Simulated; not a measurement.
# H12B4, r2SCAN: a self-consistent calculation at fixed positions

Program: an electronic-structure code (development build), plane waves with its own PAW datasets. The cell is strained, with displaced atoms. It was generated, and needn't be a real material.

## Input

Lengths are in Å, energies in eV and positions fractional. Keys for the starting density, mixing and convergence are left out.

```yaml
crystal:
  lattice:
    - [4.482999, -0.038868, -0.018296]
    - [-0.057368, 6.509333, 0.059341]
    - [-1.581469, 0.064121, 5.700929]
  atoms:
    - { symbol: H, position: [0.220531, 0.502737, 0.79503] }
    - { symbol: H, position: [0.298799, 0.019156, 0.676368] }
    - { symbol: H, position: [0.778666, 0.465241, 0.177735] }
    - { symbol: H, position: [0.716743, 0.002249, 0.290588] }
    - { symbol: H, position: [0.113448, 0.371962, 0.469381] }
    - { symbol: H, position: [0.386436, 0.869106, 0.054248] }
    - { symbol: H, position: [0.899729, 0.637413, 0.512827] }
    - { symbol: H, position: [0.617482, 0.139116, 0.968458] }
    - { symbol: H, position: [0.792072, 0.349069, 0.688106] }
    - { symbol: H, position: [0.697502, 0.845197, 0.830112] }
    - { symbol: H, position: [0.218767, 0.662004, 0.321849] }
    - { symbol: H, position: [0.287906, 0.139903, 0.171298] }
    - { symbol: B, position: [0.006205, 0.476358, 0.649861] }
    - { symbol: B, position: [0.495621, 0.931837, 0.842291] }
    - { symbol: B, position: [0.001378, 0.537073, 0.344267] }
    - { symbol: B, position: [0.492859, 0.053583, 0.141231] }
kpoints:
  mp_grid: { grid: [4, 3, 3], shift: [0.0, 0.0, 0.5] }
magnetization:
  spin_polarized: false
scf:
  occupations: { method: fermi_dirac, width: 0.0742 }
  lower_state_search: "off"
hamiltonian:
  pseudopotentials: { kind: paw }
  xc: r2scan
basis:
  ecutwfc: 500
```

## Result

- Free energy: -816.6174 eV per cell, -51.0386 eV per atom (its zero depends on the PAW datasets)
- Energy extrapolated to zero smearing: -816.6174 eV per cell
- Valence electrons: 24
- k-points at the start of the run: 19
- Spin: not polarised

Electrons near each atom are the smooth valence density's integral over a sphere (radii in Å: H 0.66, B 1.15). The spheres may overlap, only waves up to 11 Å⁻¹ are summed, and the values aren't ionic charges.

| Atom | Electrons |
|---|---|
| H 1 | 0.86 |
| H 2 | 0.74 |
| H 3 | 0.72 |
| H 4 | 0.80 |
| H 5 | 0.74 |
| H 6 | 0.72 |
| H 7 | 0.77 |
| H 8 | 0.69 |
| H 9 | 0.70 |
| H 10 | 0.88 |
| H 11 | 0.72 |
| H 12 | 0.83 |
| B 13 | 3.31 |
| B 14 | 3.12 |
| B 15 | 3.22 |
| B 16 | 3.41 |

Long-wave Fourier components of the smooth valence density, as its integral over the cell times exp(-iG·r), in electrons:

| h k l | d, Å | Re | Im |
|---|---|---|---|
| 0 1 0 | 6.508 | -0.16 | 0.14 |
| 0 0 1 | 5.694 | 0.18 | -0.20 |
| 0 1 1 | 4.324 | 5.77 | -0.46 |
| 1 0 0 | 4.315 | -0.17 | -0.28 |
| 0 1 -1 | 4.248 | 6.52 | 0.05 |
| 1 0 -1 | 4.000 | -6.49 | 0.50 |
| 1 -1 0 | 3.616 | -9.39 | 0.01 |
| 1 1 0 | 3.576 | -8.87 | -0.05 |
| 1 -1 -1 | 3.445 | 1.82 | -0.25 |
| 1 1 -1 | 3.372 | -1.28 | -0.06 |
| 0 2 0 | 3.254 | 6.86 | 0.04 |
| 1 0 1 | 3.062 | -5.21 | 0.22 |
| 0 2 1 | 2.847 | -3.94 | 0.18 |
| 0 0 2 | 2.847 | -2.99 | -0.52 |

This state isn't known to be the ground state.
